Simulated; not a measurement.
# Li5F4BO4Si, PBE: a self-consistent calculation at fixed positions

Program: an electronic-structure code (development build), plane waves with its own PAW datasets. The cell is a stack of two films. It was generated, and needn't be a real material.

## Input

Lengths are in Å, energies in eV and positions fractional. Keys for the starting density, mixing and convergence are left out.

```yaml
crystal:
  lattice:
    - [3.580084, 0.007889, 0.009674]
    - [1.797138, 3.250897, 0.009916]
    - [0.030648, 0.017886, 11.395833]
  atoms:
    - { symbol: Li, position: [0.973241, 0.890312, 0.042575] }
    - { symbol: Li, position: [0.350604, 0.15886, 0.142647] }
    - { symbol: Li, position: [0.625318, 0.524492, 0.28395] }
    - { symbol: Li, position: [0.967653, 0.871956, 0.385788] }
    - { symbol: F, position: [0.68264, 0.520509, 0.092004] }
    - { symbol: F, position: [0.005883, 0.83828, 0.211105] }
    - { symbol: F, position: [0.318045, 0.20251, 0.341923] }
    - { symbol: F, position: [0.628667, 0.551577, 0.456795] }
    - { symbol: Li, position: [0.00177, 0.143827, 0.803785] }
    - { symbol: B, position: [0.662749, 0.792641, 0.930717] }
    - { symbol: O, position: [0.925401, 0.77267, 0.690138] }
    - { symbol: O, position: [0.537777, 0.454442, 0.86466] }
    - { symbol: O, position: [0.511984, 0.574521, 0.552971] }
    - { symbol: O, position: [0.268007, 0.196087, 0.632292] }
    - { symbol: Si, position: [0.654614, 0.85193, 0.591819] }
kpoints:
  mp_grid: { grid: [6, 6, 2], shift: [0.5, 0.0, 0.5] }
magnetization:
  spin_polarized: false
scf:
  occupations: { method: fermi_dirac }
  lower_state_search: "off"
hamiltonian:
  pseudopotentials: { kind: paw }
  xc: pbe
basis:
  ecutwfc: 420
```

## Result

- Free energy: -7306.5657 eV per cell, -487.1044 eV per atom (its zero depends on the PAW datasets)
- Energy extrapolated to zero smearing: -7306.5000 eV per cell
- Valence electrons: 74
- k-points at the start of the run: 36
- Spin: not polarised

Electrons near each atom are the smooth valence density's integral over a sphere (radii in Å: Li 1.40, F 0.96, B 1.15, O 0.95, Si 1.40). The spheres may overlap, only waves up to 11 Å⁻¹ are summed, and the values aren't ionic charges.

| Atom | Electrons |
|---|---|
| Li 1 | 3.53 |
| Li 2 | 2.91 |
| Li 3 | 3.13 |
| Li 4 | 3.16 |
| F 5 | 6.72 |
| F 6 | 6.75 |
| F 7 | 6.73 |
| F 8 | 7.44 |
| Li 9 | 3.96 |
| B 10 | 2.46 |
| O 11 | 5.91 |
| O 12 | 5.56 |
| O 13 | 6.76 |
| O 14 | 5.93 |
| Si 15 | 9.72 |

Long-wave Fourier components of the smooth valence density, as its integral over the cell times exp(-iG·r), in electrons:

| h k l | d, Å | Re | Im |
|---|---|---|---|
| 0 0 1 | 11.396 | -8.47 | -3.43 |
| 0 0 2 | 5.698 | -1.03 | -6.47 |
| 0 0 3 | 3.799 | -0.14 | 0.97 |
| 0 1 0 | 3.247 | -7.94 | 4.89 |
| 1 1 0 | 3.141 | 4.08 | -3.53 |
| 1 0 0 | 3.129 | -6.17 | 5.22 |
| 0 1 1 | 3.125 | 2.14 | -0.65 |
| 0 1 -1 | 3.120 | 0.28 | 1.85 |
| 1 1 1 | 3.033 | 4.83 | 1.75 |
| 1 1 -1 | 3.023 | 5.40 | 2.59 |
| 1 0 1 | 3.020 | 4.25 | 4.24 |
| 1 0 -1 | 3.015 | 5.40 | 6.05 |
| 0 0 4 | 2.849 | -10.6 | -1.89 |
| 0 1 2 | 2.825 | -3.60 | -0.11 |

This state isn't known to be the ground state.
